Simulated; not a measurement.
# I6HfRb2, r2SCAN: a self-consistent calculation at fixed positions

Program: an electronic-structure code (development build), plane waves with its own PAW datasets. The cell is a known structure type with other elements put in, then strained and with its atoms displaced. It was generated, and needn't be a real material.

## Input

Lengths are in Å, energies in eV and positions fractional. Keys for the starting density, mixing and convergence are left out.

```yaml
crystal:
  lattice:
    - [-0.060884, 5.749232, 5.761784]
    - [5.656203, -0.04308, 5.74398]
    - [5.666697, 5.741923, -0.053575]
  atoms:
    - { symbol: I, position: [0.746457, 0.19155, 0.313538] }
    - { symbol: I, position: [0.219629, 0.774808, 0.278776] }
    - { symbol: I, position: [0.240168, 0.749165, 0.773511] }
    - { symbol: I, position: [0.774151, 0.22275, 0.744056] }
    - { symbol: I, position: [0.246399, 0.235563, 0.768093] }
    - { symbol: I, position: [0.758363, 0.73418, 0.25373] }
    - { symbol: Hf, position: [0.943276, 0.025346, 0.043158] }
    - { symbol: Rb, position: [0.272488, 0.241926, 0.2556] }
    - { symbol: Rb, position: [0.741492, 0.750593, 0.778859] }
kpoints:
  mp_grid: { grid: [3, 3, 3], shift: [0.5, 0.5, 0.5] }
magnetization:
  spin_polarized: false
scf:
  occupations: { method: fermi_dirac, width: 0.0574 }
  lower_state_search: "off"
hamiltonian:
  pseudopotentials: { kind: paw }
  xc: r2scan
basis:
  ecutwfc: 500
```

## Result

- Free energy: -67468.7712 eV per cell, -7496.5301 eV per atom (its zero depends on the PAW datasets)
- Energy extrapolated to zero smearing: -67468.7712 eV per cell
- Valence electrons: 146
- k-points at the start of the run: 14
- Spin: not polarised

Electrons near each atom are the smooth valence density's integral over a sphere (radii in Å: I 1.40, Hf 1.40, Rb 1.40). The spheres may overlap, only waves up to 11 Å⁻¹ are summed, and the values aren't ionic charges.

| Atom | Electrons |
|---|---|
| I 1 | 15.24 |
| I 2 | 15.14 |
| I 3 | 15.12 |
| I 4 | 15.16 |
| I 5 | 15.12 |
| I 6 | 15.15 |
| Hf 7 | 23.84 |
| Rb 8 | 7.43 |
| Rb 9 | 7.43 |

Long-wave Fourier components of the smooth valence density, as its integral over the cell times exp(-iG·r), in electrons:

| h k l | d, Å | Re | Im |
|---|---|---|---|
| 1 0 0 | 6.668 | 27.4 | 8.00 |
| 0 0 1 | 6.656 | 18.1 | -5.06 |
| 0 1 0 | 6.640 | 33.6 | -2.43 |
| 1 1 1 | 6.574 | 20.9 | -1.57 |
| 1 1 0 | 5.779 | 36.5 | 9.70 |
| 1 0 1 | 5.767 | 37.0 | -3.47 |
| 0 1 1 | 5.691 | 34.9 | -6.83 |
| 0 1 -1 | 4.095 | 2.84 | 8.30 |
| 1 0 -1 | 4.081 | 2.58 | 5.74 |
| 2 1 1 | 4.069 | 5.28 | 4.35 |
| 1 -1 0 | 4.069 | 5.55 | 9.76 |
| 1 1 2 | 4.033 | 6.56 | -0.24 |
| 1 2 1 | 4.030 | 5.71 | -12.8 |
| 1 1 -1 | 3.495 | 5.35 | 4.85 |

This state isn't known to be the ground state.
